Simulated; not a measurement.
# GaHGeCa, PBE: a self-consistent calculation at fixed positions

Program: an electronic-structure code (development build), plane waves with its own PAW datasets. The cell matches entry 4124018 of the Crystallography Open Database, at 0.973 times its volume per atom.

## Input

Lengths are in Å, energies in eV and positions fractional. Keys for the starting density, mixing and convergence are left out.

```yaml
crystal:
  lattice:
    - [2.056894, 3.562641, 0.0]
    - [-2.056894, 3.562641, 0.0]
    - [0.0, 0.0, 4.75659]
  atoms:
    - { symbol: Ga, position: [0.6667, 0.6666, 0.5652] }
    - { symbol: H, position: [0.6667, 0.6666, 0.9293] }
    - { symbol: Ge, position: [0.3333, 0.3334, 0.4243] }
    - { symbol: Ca, position: [0.0, 0.0, 0.0] }
kpoints:
  mp_grid: { grid: [5, 5, 4], shift: [0.0, 0.0, 0.0] }
magnetization:
  spin_polarized: false
scf:
  occupations: { method: fermi_dirac, width: 0.0147 }
  lower_state_search: "off"
hamiltonian:
  pseudopotentials: { kind: paw }
  xc: pbe
basis:
  ecutwfc: 420
```

## Result

- Free energy: -9912.4076 eV per cell, -2478.1019 eV per atom (its zero depends on the PAW datasets)
- Energy extrapolated to zero smearing: -9912.4076 eV per cell
- Valence electrons: 38
- k-points at the start of the run: 33
- Spin: not polarised

Electrons near each atom are the smooth valence density's integral over a sphere (radii in Å: Ga 1.40, H 0.66, Ge 1.40, Ca 1.40). The spheres may overlap, only waves up to 11 Å⁻¹ are summed, and the values aren't ionic charges.

| Atom | Electrons |
|---|---|
| Ga 1 | 12.22 |
| H 2 | 0.67 |
| Ge 3 | 13.03 |
| Ca 4 | 8.48 |

Long-wave Fourier components of the smooth valence density, as its integral over the cell times exp(-iG·r), in electrons:

| h k l | d, Å | Re | Im |
|---|---|---|---|
| 0 0 1 | 4.757 | -12.3 | -0.70 |
| 0 1 0 | 3.563 | -4.36 | 0.00 |
| 1 0 0 | 3.563 | -4.35 | 0.00 |
| 1 1 0 | 3.563 | -4.35 | 0.00 |
| 0 1 1 | 2.852 | 6.21 | 1.02 |
| 0 1 -1 | 2.852 | 20.3 | 0.49 |
| 1 1 1 | 2.852 | 20.3 | -0.49 |
| 1 1 -1 | 2.852 | 6.20 | -1.02 |
| 1 0 1 | 2.852 | 6.20 | 1.02 |
| 1 0 -1 | 2.852 | 20.3 | 0.49 |
| 0 0 2 | 2.378 | 15.1 | 1.43 |
| 1 2 0 | 2.057 | 18.7 | 0.00 |
| 1 -1 0 | 2.057 | 18.7 | 0.00 |
| 2 1 0 | 2.057 | 18.7 | 0.00 |

This state isn't known to be the ground state.
